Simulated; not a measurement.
# Ge8Li4Ca3Al, r2SCAN: a self-consistent calculation at fixed positions

Program: an electronic-structure code (development build), plane waves with its own PAW datasets. The cell is a crystal's, with a point defect. It was generated, and needn't be a real material.

## Input

Lengths are in Å, energies in eV and positions fractional. Keys for the starting density, mixing and convergence are left out.

```yaml
crystal:
  lattice:
    - [7.893816, 0.127247, 0.113752]
    - [0.061968, 4.03848, 0.050765]
    - [0.15181, 0.139119, 10.751269]
  atoms:
    - { symbol: Ge, position: [0.646346, 0.24543, 0.679772] }
    - { symbol: Ge, position: [0.85334, 0.742751, 0.177242] }
    - { symbol: Ge, position: [0.166006, 0.267249, 0.816353] }
    - { symbol: Ge, position: [0.331979, 0.745465, 0.325456] }
    - { symbol: Li, position: [0.989648, 0.25023, 0.613042] }
    - { symbol: Li, position: [0.502772, 0.731497, 0.109712] }
    - { symbol: Li, position: [0.484927, 0.242624, 0.882452] }
    - { symbol: Li, position: [0.016387, 0.720097, 0.379224] }
    - { symbol: Ge, position: [0.224468, 0.239468, 0.444282] }
    - { symbol: Ge, position: [0.288946, 0.767531, 0.933444] }
    - { symbol: Ge, position: [0.727371, 0.232677, 0.078095] }
    - { symbol: Ge, position: [0.765303, 0.719057, 0.573167] }
    - { symbol: Ca, position: [0.14058, 0.2773, 0.132264] }
    - { symbol: Al, position: [0.368249, 0.749365, 0.634501] }
    - { symbol: Ca, position: [0.646281, 0.252772, 0.363849] }
    - { symbol: Ca, position: [0.8571, 0.771033, 0.869478] }
kpoints:
  mp_grid: { grid: [3, 5, 2], shift: [0.0, 0.5, 0.5] }
magnetization:
  spin_polarized: false
scf:
  occupations: { method: gaussian, width: 0.1236 }
  lower_state_search: "off"
hamiltonian:
  pseudopotentials: { kind: paw }
  xc: r2scan
basis:
  ecutwfc: 500
```

## Result

- Free energy: -41254.5409 eV per cell, -2578.4088 eV per atom (its zero depends on the PAW datasets)
- Energy extrapolated to zero smearing: -41254.5263 eV per cell
- Valence electrons: 157
- k-points at the start of the run: 15
- Spin: not polarised

Electrons near each atom are the smooth valence density's integral over a sphere (radii in Å: Ge 1.40, Li 1.40, Ca 1.40, Al 1.40). The spheres may overlap, only waves up to 11 Å⁻¹ are summed, and the values aren't ionic charges.

| Atom | Electrons |
|---|---|
| Ge 1 | 12.99 |
| Ge 2 | 13.06 |
| Ge 3 | 12.89 |
| Ge 4 | 12.98 |
| Li 5 | 2.78 |
| Li 6 | 2.76 |
| Li 7 | 2.88 |
| Li 8 | 2.84 |
| Ge 9 | 12.92 |
| Ge 10 | 12.99 |
| Ge 11 | 13.02 |
| Ge 12 | 12.99 |
| Ca 13 | 8.40 |
| Al 14 | 1.63 |
| Ca 15 | 8.39 |
| Ca 16 | 8.36 |

Long-wave Fourier components of the smooth valence density, as its integral over the cell times exp(-iG·r), in electrons:

| h k l | d, Å | Re | Im |
|---|---|---|---|
| 0 0 1 | 10.745 | 3.87 | -4.29 |
| 1 0 0 | 7.889 | 2.64 | 3.60 |
| 1 0 1 | 6.446 | 6.19 | -2.79 |
| 1 0 -1 | 6.276 | 10.8 | -1.85 |
| 0 0 2 | 5.373 | -0.19 | 3.07 |
| 1 0 2 | 4.500 | 46.0 | -6.84 |
| 1 0 -2 | 4.384 | -48.2 | 2.07 |
| 0 1 0 | 4.036 | -1.71 | -5.75 |
| 2 0 0 | 3.944 | -55.1 | -4.79 |
| 0 1 1 | 3.810 | 14.6 | 5.68 |
| 0 1 -1 | 3.748 | -9.07 | 4.15 |
| 2 0 1 | 3.737 | 15.4 | 9.27 |
| 2 0 -1 | 3.670 | -13.3 | 7.20 |
| 1 1 0 | 3.639 | -5.79 | 3.65 |

This state isn't known to be the ground state.
